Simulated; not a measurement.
# Rh3B2Nd, PBE: a self-consistent calculation at fixed positions

Program: an electronic-structure code (development build), plane waves with its own PAW datasets. The cell is strained, with displaced atoms. It was generated, and needn't be a real material.

## Input

Lengths are in Å, energies in eV and positions fractional. Keys for the starting density, mixing and convergence are left out.

```yaml
crystal:
  lattice:
    - [5.561792, -0.017343, 0.110689]
    - [-2.795916, 4.691095, -0.060942]
    - [0.063408, -0.003702, 3.286728]
  atoms:
    - { symbol: Rh, position: [0.472182, 0.01159, 0.536383] }
    - { symbol: Rh, position: [0.482429, 0.486197, 0.464539] }
    - { symbol: Rh, position: [0.044136, 0.560064, 0.510025] }
    - { symbol: B, position: [0.302473, 0.707141, 0.935868] }
    - { symbol: B, position: [0.625925, 0.30788, 0.001426] }
    - { symbol: Nd, position: [0.981368, 0.047325, 0.067312] }
kpoints:
  mp_grid: { grid: [4, 4, 6], shift: [0.0, 0.5, 0.5] }
magnetization:
  spin_polarized: false
scf:
  occupations: { method: fermi_dirac }
  lower_state_search: "off"
hamiltonian:
  pseudopotentials: { kind: paw }
  xc: pbe
basis:
  ecutwfc: 420
```

## Result

- Free energy: -26852.0955 eV per cell, -4475.3493 eV per atom (its zero depends on the PAW datasets)
- Energy extrapolated to zero smearing: -26851.7874 eV per cell
- Valence electrons: 71
- k-points at the start of the run: 48
- Spin: not polarised

Electrons near each atom are the smooth valence density's integral over a sphere (radii in Å: Rh 1.40, B 1.15, Nd 1.40). The spheres may overlap, only waves up to 11 Å⁻¹ are summed, and the values aren't ionic charges.

| Atom | Electrons |
|---|---|
| Rh 1 | 16.87 |
| Rh 2 | 16.41 |
| Rh 3 | 16.70 |
| B 4 | 3.28 |
| B 5 | 2.84 |
| Nd 6 | 11.58 |

Long-wave Fourier components of the smooth valence density, as its integral over the cell times exp(-iG·r), in electrons:

| h k l | d, Å | Re | Im |
|---|---|---|---|
| 1 -1 0 | 4.793 | -7.07 | -1.23 |
| 1 0 0 | 4.767 | -6.56 | -7.21 |
| 0 1 0 | 4.682 | -4.82 | 0.06 |
| 0 0 1 | 3.285 | -24.2 | -1.57 |
| 2 -1 0 | 2.779 | -3.67 | 8.67 |
| 1 -1 1 | 2.755 | 14.4 | -2.86 |
| 1 0 1 | 2.747 | 14.7 | 3.92 |
| 1 -2 0 | 2.729 | -4.21 | 6.46 |
| 1 1 0 | 2.715 | -0.28 | 6.31 |
| 0 1 -1 | 2.692 | 14.6 | -5.07 |
| 0 1 1 | 2.686 | 11.8 | -2.12 |
| 1 -1 -1 | 2.667 | 11.2 | 12.0 |
| 1 0 -1 | 2.665 | 12.2 | 7.57 |
| 2 -2 0 | 2.397 | 27.2 | 9.21 |

This state isn't known to be the ground state.
